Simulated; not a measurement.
# I4Mo2, r2SCAN: a self-consistent calculation at fixed positions

Program: an electronic-structure code (development build), plane waves with its own PAW datasets. The cell is a known structure type with other elements put in, then strained and with its atoms displaced. It was generated, and needn't be a real material.

## Input

Lengths are in Å, energies in eV and positions fractional. Keys for the starting density, mixing and convergence are left out.

```yaml
crystal:
  lattice:
    - [0.081453, -0.087395, 6.128243]
    - [6.092768, -0.070419, 0.081318]
    - [2.939528, 5.73014, -3.105398]
  atoms:
    - { symbol: I, position: [0.106329, 0.0983, 0.211692] }
    - { symbol: I, position: [0.879865, 0.88883, 0.758107] }
    - { symbol: I, position: [0.389026, 0.313983, 0.774186] }
    - { symbol: I, position: [0.630819, 0.643187, 0.245633] }
    - { symbol: Mo, position: [0.268147, 0.007488, 0.015664] }
    - { symbol: Mo, position: [0.7402, 0.012554, 0.993941] }
kpoints:
  mp_grid: { grid: [4, 4, 3], shift: [0.0, 0.0, 0.0] }
magnetization:
  spin_polarized: false
scf:
  occupations: { method: fermi_dirac }
  lower_state_search: "off"
hamiltonian:
  pseudopotentials: { kind: paw }
  xc: r2scan
basis:
  ecutwfc: 500
```

## Result

- Free energy: -40041.6991 eV per cell, -6673.6165 eV per atom (its zero depends on the PAW datasets)
- Energy extrapolated to zero smearing: -40041.5976 eV per cell
- Valence electrons: 96
- k-points at the start of the run: 26
- Spin: not polarised

Electrons near each atom are the smooth valence density's integral over a sphere (radii in Å: I 1.40, Mo 1.40). The spheres may overlap, only waves up to 11 Å⁻¹ are summed, and the values aren't ionic charges.

| Atom | Electrons |
|---|---|
| I 1 | 15.62 |
| I 2 | 15.23 |
| I 3 | 15.58 |
| I 4 | 15.26 |
| Mo 5 | 13.35 |
| Mo 6 | 13.44 |

Long-wave Fourier components of the smooth valence density, as the integral over the cell of the density times exp(-iG·r), in electrons:

| h k l | d, Å | Re | Im |
|---|---|---|---|
| 0 0 1 | 5.719 | 30.1 | -0.46 |
| 1 0 -1 | 5.464 | -0.34 | -1.22 |
| 0 1 0 | 5.426 | 31.0 | -2.45 |
| 1 0 0 | 5.337 | -1.08 | 2.36 |
| 0 1 1 | 5.326 | 31.7 | -2.30 |
| 1 1 0 | 4.376 | -2.05 | 0.18 |
| 1 -1 -1 | 4.263 | -0.37 | 0.12 |
| 1 1 -1 | 3.538 | 44.4 | 2.69 |
| 1 -1 -2 | 3.424 | -42.3 | 5.59 |
| 1 1 1 | 3.416 | -45.2 | -3.65 |
| 1 -1 0 | 3.412 | 41.5 | -4.22 |
| 1 0 -2 | 3.278 | 2.06 | 2.54 |
| 0 1 -1 | 3.265 | 13.2 | -5.25 |
| 0 1 2 | 3.199 | 10.9 | -6.47 |

This state isn't known to be the ground state.
